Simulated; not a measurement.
# Si2AgB4N4, a composed functional: a self-consistent calculation at fixed positions

Program: an electronic-structure code (development build), plane waves with its own PAW datasets. The cell is a stack of two films. It was generated, and needn't be a real material.

## Input

Lengths are in Å, energies in eV and positions fractional. Keys for the starting density, mixing and convergence are left out.

```yaml
crystal:
  lattice:
    - [5.173214, 0.051383, -0.098783]
    - [0.027445, 2.711735, -0.018105]
    - [-0.149841, -0.051417, 7.880308]
  atoms:
    - { symbol: Si, position: [0.795868, 0.917132, 0.339307] }
    - { symbol: Si, position: [0.221092, 0.903687, 0.34604] }
    - { symbol: Ag, position: [0.509176, 0.408197, 0.117294] }
    - { symbol: B, position: [0.483857, 0.845269, 0.641412] }
    - { symbol: B, position: [0.495826, 0.339416, 0.872536] }
    - { symbol: B, position: [0.003844, 0.341411, 0.568539] }
    - { symbol: B, position: [0.004407, 0.825138, 0.803063] }
    - { symbol: "N", position: [0.858064, 0.845049, 0.648058] }
    - { symbol: "N", position: [0.872207, 0.357545, 0.882142] }
    - { symbol: "N", position: [0.355601, 0.34222, 0.574617] }
    - { symbol: "N", position: [0.37203, 0.854412, 0.793868] }
kpoints:
  mp_grid: { grid: [4, 7, 3], shift: [0.5, 0.5, 0.0] }
magnetization:
  spin_polarized: false
scf:
  occupations: { method: fermi_dirac }
  lower_state_search: "off"
hamiltonian:
  pseudopotentials: { kind: paw }
  xc: { exchange: { rpw86: 0.78, b88: 0.22 }, correlation: pbe }
basis:
  ecutwfc: 420
```

## Result

- Free energy: -11098.9259 eV per cell, -1008.9933 eV per atom (its zero depends on the PAW datasets)
- Energy extrapolated to zero smearing: -11098.8712 eV per cell
- Valence electrons: 59
- k-points at the start of the run: 42
- Spin: not polarised

Electrons near each atom are the smooth valence density's integral over a sphere (radii in Å: Si 1.40, Ag 1.40, B 1.15, N 1.02). The spheres may overlap, only waves up to 11 Å⁻¹ are summed, and the values aren't ionic charges.

| Atom | Electrons |
|---|---|
| Si 1 | 3.50 |
| Si 2 | 3.48 |
| Ag 3 | 18.43 |
| B 4 | 4.25 |
| B 5 | 3.44 |
| B 6 | 3.13 |
| B 7 | 3.86 |
| N 8 | 5.25 |
| N 9 | 4.89 |
| N 10 | 5.12 |
| N 11 | 5.43 |

Long-wave Fourier components of the smooth valence density, as its integral over the cell times exp(-iG·r), in electrons:

| h k l | d, Å | Re | Im |
|---|---|---|---|
| 0 0 1 | 7.875 | 6.01 | 3.61 |
| 1 0 0 | 5.170 | -14.9 | 0.51 |
| 1 0 -1 | 4.399 | -11.8 | -6.05 |
| 1 0 1 | 4.248 | -10.4 | 12.4 |
| 0 0 2 | 3.938 | -2.42 | -12.3 |
| 1 0 -2 | 3.191 | -0.73 | -14.1 |
| 1 0 2 | 3.077 | -1.05 | 13.9 |
| 0 1 0 | 2.711 | -8.57 | -5.61 |
| 0 0 3 | 2.625 | -7.89 | -3.47 |
| 2 0 0 | 2.585 | 12.6 | 11.1 |
| 0 1 -1 | 2.574 | -2.25 | -12.0 |
| 0 1 1 | 2.554 | -13.5 | 1.64 |
| 2 0 -1 | 2.484 | 18.0 | 2.62 |
| 2 0 1 | 2.429 | -0.51 | -7.20 |

This state isn't known to be the ground state.
